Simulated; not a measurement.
# NiF3Na, PBE +U: a self-consistent calculation at fixed positions

Program: an electronic-structure code (development build), plane waves with its own PAW datasets. The cell is a known structure type with other elements put in, at an estimated volume. It was generated, and needn't be a real material.

## Input

Lengths are in Å, energies in eV and positions fractional. Keys for the starting density, mixing and convergence are left out.

```yaml
crystal:
  lattice:
    - [3.96258156, 0.0, 0.0]
    - [0.0, 3.96258156, 0.0]
    - [0.0, 0.0, 3.96258156]
  atoms:
    - { symbol: Ni, position: [0.0, 0.0, 0.0], spin: 2.0 }
    - { symbol: F, position: [0.5, 0.0, 0.0] }
    - { symbol: F, position: [0.0, 0.5, 0.0] }
    - { symbol: F, position: [0.0, 0.0, 0.5] }
    - { symbol: Na, position: [0.5, 0.5, 0.5] }
kpoints:
  mp_grid: { grid: [5, 5, 5], shift: [0.5, 0.5, 0.5] }
magnetization:
  spin_polarized: true
scf:
  occupations: { method: fermi_dirac, width: 0.0576 }
hamiltonian:
  pseudopotentials: { kind: paw }
  xc: pbe
  hubbard:
    projectors: all-electron-ortho-atomic
    sites: [{ species: Ni, l: d, u_eff: 6.66 }]
basis:
  ecutwfc: 420
```

## Result

- Free energy: -9752.4692 eV per cell, -1950.4938 eV per atom (its zero depends on the PAW datasets)
- Energy extrapolated to zero smearing: -9752.4692 eV per cell
- Valence electrons: 48
- k-points at the start of the run: 10
- Spin: collinear
- Total spin moment of the cell: about 2.0 μB

Electrons near each atom are the smooth valence density's integral over a sphere (radii in Å: Ni 1.38, F 0.96, Na 1.40). The spheres may overlap, only waves up to 11 Å⁻¹ are summed, and the values aren't ionic charges. The spin moments are the program's own, from other spheres that don't overlap.

| Atom | Electrons | Spin moment, μB |
|---|---|---|
| Ni 1 | 17.72 | 1.76 |
| F 2 | 6.75 | 0.05 |
| F 3 | 6.75 | 0.05 |
| F 4 | 6.75 | 0.05 |
| Na 5 | 8.11 | 0.00 |

Eigenvalues of the Hubbard occupation matrices (spin up; spin down):

- Ni 1 3d: 1.00 1.00 1.00 1.00 1.00; 0.09 0.09 1.00 1.00 1.00

Long-wave Fourier components of the smooth valence density, as the integral over the cell of the density times exp(-iG·r), in electrons:

| h k l | d, Å | Re | Im |
|---|---|---|---|
| 0 0 1 | 3.963 | 13.7 | 0.00 |
| 0 1 0 | 3.963 | 13.7 | 0.00 |
| 1 0 0 | 3.963 | 13.7 | 0.00 |
| 0 1 1 | 2.802 | 14.1 | 0.00 |
| 0 1 -1 | 2.802 | 14.1 | 0.00 |
| 1 0 1 | 2.802 | 14.1 | 0.00 |
| 1 0 -1 | 2.802 | 14.1 | 0.00 |
| 1 1 0 | 2.802 | 14.1 | 0.00 |
| 1 -1 0 | 2.802 | 14.1 | 0.00 |
| 1 1 1 | 2.288 | -7.95 | 0.00 |
| 1 1 -1 | 2.288 | -7.95 | 0.00 |
| 1 -1 1 | 2.288 | -7.95 | 0.00 |
| 1 -1 -1 | 2.288 | -7.95 | 0.00 |
| 0 0 2 | 1.981 | 27.5 | 0.00 |

This state isn't known to be the ground state.
